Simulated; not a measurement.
# SrGa4, PBE with spin-orbit coupling: a self-consistent calculation at fixed positions

Program: an electronic-structure code (development build), plane waves with its own PAW datasets. The cell is strained, with displaced atoms. It was generated, and needn't be a real material.

## Input

Lengths are in Å, energies in eV and positions fractional. Keys for the starting density, mixing and convergence are left out.

```yaml
crystal:
  lattice:
    - [-0.024618, 4.560183, -0.016982]
    - [4.540027, -0.024618, -0.059856]
    - [2.32991, 2.288268, -5.578464]
  atoms:
    - { symbol: Sr, position: [0.988065, 0.001931, 0.993514] }
    - { symbol: Ga, position: [0.748573, 0.234406, 0.500822] }
    - { symbol: Ga, position: [0.24775, 0.756828, 0.498341] }
    - { symbol: Ga, position: [0.383726, 0.357041, 0.241765] }
    - { symbol: Ga, position: [0.615242, 0.638056, 0.779296] }
kpoints:
  mp_grid: { grid: [4, 4, 3], shift: [0.5, 0.0, 0.5] }
magnetization:
  noncollinear: true
  spin_orbit: true
scf:
  occupations: { method: fermi_dirac }
hamiltonian:
  pseudopotentials: { kind: paw_fr }
  xc: pbe
basis:
  ecutwfc: 420
```

## Result

- Free energy: -18679.1159 eV per cell, -3735.8232 eV per atom (its zero depends on the PAW datasets)
- Energy extrapolated to zero smearing: -18679.0873 eV per cell
- Valence electrons: 62
- k-points at the start of the run: 24
- Spin: spinor wavefunctions, with every site's spin moment under 0.01 μB

Electrons near each atom are the smooth valence density's integral over a sphere (radii in Å: Sr 1.40, Ga 1.40). The spheres may overlap, only waves up to 11 Å⁻¹ are summed, and the values aren't ionic charges.

| Atom | Electrons |
|---|---|
| Sr 1 | 7.96 |
| Ga 2 | 11.92 |
| Ga 3 | 11.91 |
| Ga 4 | 12.04 |
| Ga 5 | 11.99 |

Long-wave Fourier components of the smooth valence density, as its integral over the cell times exp(-iG·r), in electrons:

| h k l | d, Å | Re | Im |
|---|---|---|---|
| 0 0 1 | 5.538 | -12.7 | 0.08 |
| 0 1 1 | 4.239 | -12.9 | 1.05 |
| 1 0 1 | 4.228 | -9.77 | 1.75 |
| 1 0 0 | 4.205 | -9.47 | 0.43 |
| 0 1 0 | 4.162 | -5.68 | -0.24 |
| 1 -1 0 | 3.235 | 4.73 | 0.51 |
| 1 1 1 | 3.199 | 4.63 | -1.16 |
| 0 1 2 | 2.902 | 13.1 | -0.57 |
| 1 0 2 | 2.880 | 14.7 | -0.61 |
| 1 0 -1 | 2.859 | 14.5 | 0.84 |
| 0 1 -1 | 2.828 | 15.0 | 0.73 |
| 1 -1 -1 | 2.809 | 26.4 | 0.13 |
| 1 1 2 | 2.799 | 26.3 | 0.83 |
| 1 -1 1 | 2.777 | 20.7 | 0.34 |

This state isn't known to be the ground state.
